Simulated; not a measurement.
# Ti4Ca2O8, PBE: a self-consistent calculation at fixed positions

Program: an electronic-structure code (development build), plane waves with its own PAW datasets. The cell is a slab in vacuum. It was generated, and needn't be a real material.

## Input

Lengths are in Å, energies in eV and positions fractional. Keys for the starting density, mixing and convergence are left out.

```yaml
crystal:
  lattice:
    - [3.177852, 0.0, 0.0]
    - [1.68751, -5.114366, 0.0]
    - [0.0, 0.0, 23.3027099]
  atoms:
    - { symbol: Ti, position: [0.949065, 0.205349, 0.54389732] }
    - { symbol: Ti, position: [0.214513, 0.694653, 0.5985134] }
    - { symbol: Ti, position: [0.872862, 0.248553, 0.39032634] }
    - { symbol: Ti, position: [0.118095, 0.735265, 0.33275081] }
    - { symbol: Ca, position: [0.66052, 0.740327, 0.46973114] }
    - { symbol: Ca, position: [0.483599, 0.178587, 0.67593488] }
    - { symbol: O, position: [0.581406, 0.964962, 0.57235316] }
    - { symbol: O, position: [0.514594, 0.986198, 0.36643797] }
    - { symbol: O, position: [0.991715, 0.107991, 0.46497739] }
    - { symbol: O, position: [0.154215, 0.820182, 0.67829806] }
    - { symbol: O, position: [0.861067, 0.422607, 0.61548756] }
    - { symbol: O, position: [0.314314, 0.488162, 0.52877681] }
    - { symbol: O, position: [0.768591, 0.459728, 0.32170194] }
    - { symbol: O, position: [0.275055, 0.506884, 0.40375299] }
kpoints:
  mp_grid: { grid: [6, 4, 1], shift: [0.0, 0.5, 0.0] }
magnetization:
  spin_polarized: false
scf:
  occupations: { method: fermi_dirac }
hamiltonian:
  pseudopotentials: { kind: paw }
  xc: pbe
basis:
  ecutwfc: 420
efield:
  axis: 3
  dipole_correction: true
```

## Result

- Free energy: -18189.2116 eV per cell, -1299.2294 eV per atom (its zero depends on the PAW datasets)
- Energy extrapolated to zero smearing: -18189.0657 eV per cell
- Valence electrons: 116
- k-points at the start of the run: 12
- Spin: not polarised

Electrons near each atom are the smooth valence density's integral over a sphere (radii in Å: Ti 1.40, Ca 1.40, O 0.95). The spheres may overlap, only waves up to 11 Å⁻¹ are summed, and the values aren't ionic charges.

| Atom | Electrons |
|---|---|
| Ti 1 | 11.50 |
| Ti 2 | 11.42 |
| Ti 3 | 11.65 |
| Ti 4 | 11.00 |
| Ca 5 | 8.56 |
| Ca 6 | 8.48 |
| O 7 | 5.69 |
| O 8 | 5.66 |
| O 9 | 5.77 |
| O 10 | 5.59 |
| O 11 | 5.72 |
| O 12 | 5.74 |
| O 13 | 5.66 |
| O 14 | 5.72 |

Long-wave Fourier components of the smooth valence density, as its integral over the cell times exp(-iG·r), in electrons:

| h k l | d, Å | Re | Im |
|---|---|---|---|
| 0 0 1 | 23.303 | -85.9 | -2.27 |
| 0 0 2 | 11.651 | 22.4 | 1.50 |
| 0 0 3 | 7.768 | 23.1 | 3.52 |
| 0 0 4 | 5.826 | -25.6 | -10.4 |
| 0 1 0 | 5.114 | -2.31 | -0.25 |
| 0 1 1 | 4.995 | 3.60 | 8.17 |
| 0 1 -1 | 4.995 | -0.34 | -3.68 |
| 0 1 2 | 4.683 | 0.73 | -8.83 |
| 0 1 -2 | 4.683 | -0.52 | -2.49 |
| 0 0 5 | 4.660 | 3.91 | 14.2 |
| 0 1 3 | 4.272 | -7.91 | 0.59 |
| 0 1 -3 | 4.272 | 3.56 | 11.0 |
| 0 0 6 | 3.884 | 8.99 | -11.1 |
| 0 1 4 | 3.843 | 9.93 | 6.90 |

This state isn't known to be the ground state.
